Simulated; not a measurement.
# Cr2Se4F8, r2SCAN: a self-consistent calculation at fixed positions

Program: an electronic-structure code (development build), plane waves with its own PAW datasets. The cell is a known structure type with other elements put in, then strained and with its atoms displaced. It was generated, and needn't be a real material.

## Input

Lengths are in Å, energies in eV and positions fractional. Keys for the starting density, mixing and convergence are left out.

```yaml
crystal:
  lattice:
    - [3.446071, 0.005406, 0.010809]
    - [0.015418, 9.881144, -0.033546]
    - [-0.271654, -0.020332, 5.777572]
  symmetry: { detect: false, time_reversal: true }
  atoms:
    - { symbol: Cr, position: [0.037183, 0.994824, 0.026653], spin: 3.0 }
    - { symbol: Cr, position: [0.999178, 0.497352, 0.50568], spin: 3.0 }
    - { symbol: Se, position: [0.510449, 0.189001, 0.44582] }
    - { symbol: Se, position: [0.515129, 0.700755, 0.073499] }
    - { symbol: Se, position: [0.479142, 0.813174, 0.575941] }
    - { symbol: Se, position: [0.51726, 0.311458, 0.944869] }
    - { symbol: F, position: [0.589596, 0.45871, 0.266286] }
    - { symbol: F, position: [0.440048, 0.944591, 0.231262] }
    - { symbol: F, position: [0.442958, 0.543205, 0.735641] }
    - { symbol: F, position: [0.58375, 0.055789, 0.757964] }
    - { symbol: F, position: [0.988476, 0.192535, 0.109591] }
    - { symbol: F, position: [0.024022, 0.685463, 0.357016] }
    - { symbol: F, position: [0.058892, 0.810641, 0.875102] }
    - { symbol: F, position: [0.997572, 0.313258, 0.637638] }
kpoints:
  mp_grid: { grid: [5, 2, 3], shift: [0.5, 0.0, 0.5] }
magnetization:
  spin_polarized: true
scf:
  occupations: { method: fermi_dirac, width: 0.0128 }
  lower_state_search: standard
hamiltonian:
  pseudopotentials: { kind: paw }
  xc: r2scan
basis:
  ecutwfc: 500
```

## Result

- Free energy: -35145.0290 eV per cell, -2510.3592 eV per atom (its zero depends on the PAW datasets)
- Energy extrapolated to zero smearing: -35145.0278 eV per cell
- Valence electrons: 148
- k-points at the start of the run: 16
- Spin: collinear
- Total spin moment of the cell: about -0.1 μB

Electrons near each atom are the smooth valence density's integral over a sphere (radii in Å: Cr 1.40, Se 1.40, F 0.96). The spheres may overlap, only waves up to 11 Å⁻¹ are summed, and the values aren't ionic charges. The spin moments are the program's own, from other spheres that don't overlap.

| Atom | Electrons | Spin moment, μB |
|---|---|---|
| Cr 1 | 13.34 | -2.87 |
| Cr 2 | 13.25 | 2.97 |
| Se 3 | 14.57 | 0.96 |
| Se 4 | 14.57 | -0.88 |
| Se 5 | 14.57 | 0.98 |
| Se 6 | 14.55 | -0.92 |
| F 7 | 6.72 | -0.07 |
| F 8 | 6.76 | 0.02 |
| F 9 | 6.70 | -0.06 |
| F 10 | 6.68 | 0.12 |
| F 11 | 6.72 | -0.09 |
| F 12 | 6.70 | 0.00 |
| F 13 | 6.72 | -0.03 |
| F 14 | 6.72 | 0.07 |

Long-wave Fourier components of the smooth valence density, as its integral over the cell times exp(-iG·r), in electrons:

| h k l | d, Å | Re | Im |
|---|---|---|---|
| 0 1 0 | 9.881 | 0.47 | 0.52 |
| 0 0 1 | 5.778 | 1.04 | -0.92 |
| 0 1 -1 | 5.003 | 11.8 | 2.10 |
| 0 1 1 | 4.973 | 16.3 | -0.20 |
| 0 2 0 | 4.941 | -14.0 | 2.91 |
| 0 2 -1 | 3.768 | 8.27 | 3.34 |
| 0 2 1 | 3.742 | -13.8 | 1.13 |
| 1 0 0 | 3.443 | -24.7 | -1.26 |
| 0 3 0 | 3.294 | -3.37 | -0.80 |
| 1 1 0 | 3.254 | 6.93 | -4.83 |
| 1 -1 0 | 3.248 | -9.67 | -3.18 |
| 1 0 -1 | 3.016 | -1.02 | 1.02 |
| 1 0 1 | 2.902 | 2.08 | -1.89 |
| 1 1 -1 | 2.890 | 42.6 | -3.74 |

This state isn't known to be the ground state.
